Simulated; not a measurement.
# FeSnRh2, a composed functional: a self-consistent calculation at fixed positions

Program: an electronic-structure code (development build), plane waves with its own PAW datasets. The cell is a known structure type with other elements put in, at an estimated volume. It was generated, and needn't be a real material.

## Input

Lengths are in Å, energies in eV and positions fractional. Keys for the starting density, mixing and convergence are left out.

```yaml
crystal:
  lattice:
    - [0.0, 3.049623, 3.049623]
    - [3.049623, 0.0, 3.049623]
    - [3.049623, 3.049623, 0.0]
  atoms:
    - { symbol: Fe, position: [0.0, 0.0, 0.0] }
    - { symbol: Sn, position: [0.5, 0.5, 0.5] }
    - { symbol: Rh, position: [0.25, 0.25, 0.25] }
    - { symbol: Rh, position: [0.75, 0.75, 0.75] }
kpoints:
  mp_grid: { grid: [5, 5, 5], shift: [0.0, 0.0, 0.0] }
magnetization:
  spin_polarized: false
scf:
  occupations: { method: fermi_dirac, width: 0.0607 }
  lower_state_search: "off"
hamiltonian:
  pseudopotentials: { kind: paw }
  xc:
    exchange: { pbe: { weight: 1.0, kappa: 0.746, mu: 0.2471 } }
    correlation: pbe
basis:
  ecutwfc: 420
```

## Result

- Free energy: -23377.4363 eV per cell, -5844.3591 eV per atom (its zero depends on the PAW datasets)
- Energy extrapolated to zero smearing: -23377.3658 eV per cell
- Valence electrons: 64
- k-points at the start of the run: 10
- Spin: not polarised

Electrons near each atom are the smooth valence density's integral over a sphere (radii in Å: Fe 1.40, Sn 1.40, Rh 1.40). The spheres may overlap, only waves up to 11 Å⁻¹ are summed, and the values aren't ionic charges.

| Atom | Electrons |
|---|---|
| Fe 1 | 15.76 |
| Sn 2 | 12.67 |
| Rh 3 | 16.50 |
| Rh 4 | 16.50 |

Long-wave Fourier components of the smooth valence density, as the integral over the cell of the density times exp(-iG·r), in electrons:

| h k l | d, Å | Re | Im |
|---|---|---|---|
| 0 0 1 | 3.521 | 3.22 | 0.00 |
| 0 1 0 | 3.521 | 3.22 | 0.00 |
| 1 0 0 | 3.521 | 3.22 | 0.00 |
| 1 1 1 | 3.521 | 3.22 | 0.00 |
| 0 1 1 | 3.050 | -1.93 | 0.00 |
| 1 0 1 | 3.050 | -1.93 | 0.00 |
| 1 1 0 | 3.050 | -1.93 | 0.00 |
| 0 1 -1 | 2.156 | 29.6 | 0.00 |
| 1 0 -1 | 2.156 | 29.6 | 0.00 |
| 1 1 2 | 2.156 | 29.6 | 0.00 |
| 1 2 1 | 2.156 | 29.6 | 0.00 |
| 1 -1 0 | 2.156 | 29.6 | 0.00 |
| 2 1 1 | 2.156 | 29.6 | 0.00 |
| 1 1 -1 | 1.839 | 3.08 | 0.00 |

This state isn't known to be the ground state. Spin polarisation was switched off, and a magnetic state may lie much lower.
